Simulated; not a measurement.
# Hg2Pt2I, Hartree-Fock: a self-consistent calculation at fixed positions

Program: an electronic-structure code (development build), plane waves with its own PAW datasets. The cell is a crystal's, with a point defect. It was generated, and needn't be a real material.

## Input

Lengths are in Å, energies in eV and positions fractional. Keys for the starting density, mixing and convergence are left out.

```yaml
crystal:
  lattice:
    - [3.412055, -0.043318, -4.299129]
    - [-0.083712, 3.289598, -0.031375]
    - [3.469737, -0.124106, 4.343932]
  atoms:
    - { symbol: Hg, position: [0.975817, 0.963003, 0.96464] }
    - { symbol: Hg, position: [0.506224, 0.976144, 0.505079] }
    - { symbol: Pt, position: [0.992722, 0.466036, 0.514182] }
    - { symbol: Pt, position: [0.500253, 0.505256, 0.005692] }
    - { symbol: I, position: [0.27311, 0.080643, 0.737999] }
kpoints:
  mp_grid: { grid: [2, 4, 2], shift: [0, 0, 0] }
magnetization:
  spin_polarized: false
scf:
  occupations: { method: fermi_dirac, width: 0.0107 }
hamiltonian:
  pseudopotentials: { kind: paw }
  xc: hf
basis:
  ecutwfc: 420
```

## Result

The hybrid ran on the mesh above. Its free energy and density were then corrected to a 4×6×4 mesh, by adding the change that a PBE run showed between the two meshes.

- Free energy: -59579.1664 eV per cell, -11915.8333 eV per atom (its zero depends on the PAW datasets)
- Valence electrons: 93
- k-points at the start of the run: 12
- Spin: not polarised

Electrons near each atom are the smooth valence density's integral over a sphere (radii in Å: Hg 1.40, Pt 1.40, I 1.40). The spheres may overlap, only waves up to 11 Å⁻¹ are summed, and the values aren't ionic charges.

| Atom | Electrons |
|---|---|
| Hg 1 | 18.82 |
| Hg 2 | 19.23 |
| Pt 3 | 17.51 |
| Pt 4 | 17.57 |
| I 5 | 17.11 |

Long-wave Fourier components of the smooth valence density, as its integral over the cell times exp(-iG·r), in electrons:

| h k l | d, Å | Re | Im |
|---|---|---|---|
| 0 0 1 | 5.413 | -1.38 | 19.1 |
| 1 0 0 | 5.348 | -2.20 | -9.83 |
| 1 0 -1 | 4.321 | -9.21 | -0.75 |
| 1 0 1 | 3.437 | 13.2 | 4.31 |
| 0 1 0 | 3.286 | 12.1 | -2.38 |
| 0 1 -1 | 2.874 | -5.55 | -6.89 |
| 1 -1 0 | 2.834 | 3.68 | -5.50 |
| 1 1 0 | 2.767 | -6.01 | -7.21 |
| 0 1 1 | 2.748 | 2.65 | 14.0 |
| 0 0 2 | 2.707 | 32.4 | 0.30 |
| 2 0 0 | 2.674 | 32.9 | 5.96 |
| 1 0 -2 | 2.669 | 1.92 | 6.58 |
| 2 0 -1 | 2.645 | 3.34 | 8.29 |
| 1 1 -1 | 2.639 | 34.0 | 12.8 |

This state isn't known to be the ground state.
